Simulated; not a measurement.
# Bi4La2Au2, r2SCAN: a self-consistent calculation at fixed positions

Program: an electronic-structure code (development build), plane waves with its own PAW datasets. The cell is strained, with displaced atoms. It was generated, and needn't be a real material.

## Input

Lengths are in Å, energies in eV and positions fractional. Keys for the starting density, mixing and convergence are left out.

```yaml
crystal:
  lattice:
    - [4.604667, 0.007129, -0.015183]
    - [0.007129, 4.624952, -0.009385]
    - [-0.032633, -0.02017, 9.950369]
  atoms:
    - { symbol: Bi, position: [0.240119, 0.208689, 0.814106] }
    - { symbol: Bi, position: [0.740999, 0.790023, 0.185462] }
    - { symbol: La, position: [0.768078, 0.71283, 0.760273] }
    - { symbol: La, position: [0.248596, 0.265593, 0.236663] }
    - { symbol: Bi, position: [0.767057, 0.264787, 0.519357] }
    - { symbol: Bi, position: [0.256433, 0.765891, 0.499778] }
    - { symbol: Au, position: [0.722834, 0.246746, 0.011318] }
    - { symbol: Au, position: [0.253999, 0.723567, 0.004818] }
kpoints:
  mp_grid: { grid: [4, 4, 2], shift: [0.0, 0.5, 0.0] }
magnetization:
  spin_polarized: false
scf:
  occupations: { method: fermi_dirac, width: 0.011 }
  lower_state_search: "off"
hamiltonian:
  pseudopotentials: { kind: paw }
  xc: r2scan
basis:
  ecutwfc: 500
```

## Result

- Free energy: -88505.7622 eV per cell, -11063.2203 eV per atom (its zero depends on the PAW datasets)
- Energy extrapolated to zero smearing: -88505.7609 eV per cell
- Valence electrons: 120
- k-points at the start of the run: 16
- Spin: not polarised

Electrons near each atom are the smooth valence density's integral over a sphere (radii in Å: Bi 1.40, La 1.40, Au 1.40). The spheres may overlap, only waves up to 11 Å⁻¹ are summed, and the values aren't ionic charges.

| Atom | Electrons |
|---|---|
| Bi 1 | 12.97 |
| Bi 2 | 13.01 |
| La 3 | 8.24 |
| La 4 | 8.22 |
| Bi 5 | 12.92 |
| Bi 6 | 12.91 |
| Au 7 | 17.93 |
| Au 8 | 17.91 |

Long-wave Fourier components of the smooth valence density, as its integral over the cell times exp(-iG·r), in electrons:

| h k l | d, Å | Re | Im |
|---|---|---|---|
| 0 0 1 | 9.950 | 20.7 | -0.11 |
| 0 0 2 | 4.975 | 23.9 | -6.28 |
| 0 1 0 | 4.625 | 1.23 | -0.33 |
| 1 0 0 | 4.605 | -1.34 | -0.32 |
| 0 1 -1 | 4.200 | -7.50 | 0.48 |
| 1 0 -1 | 4.189 | -9.75 | -2.36 |
| 0 1 1 | 4.188 | 6.98 | -1.21 |
| 1 0 1 | 4.168 | 2.82 | 1.89 |
| 0 1 -2 | 3.394 | -11.2 | -0.03 |
| 1 0 -2 | 3.390 | -17.2 | -1.52 |
| 0 1 2 | 3.381 | 4.49 | 0.60 |
| 1 0 2 | 3.368 | 12.0 | 0.39 |
| 0 0 3 | 3.317 | -10.2 | -0.97 |
| 1 1 0 | 3.268 | 16.3 | 0.05 |

This state isn't known to be the ground state.
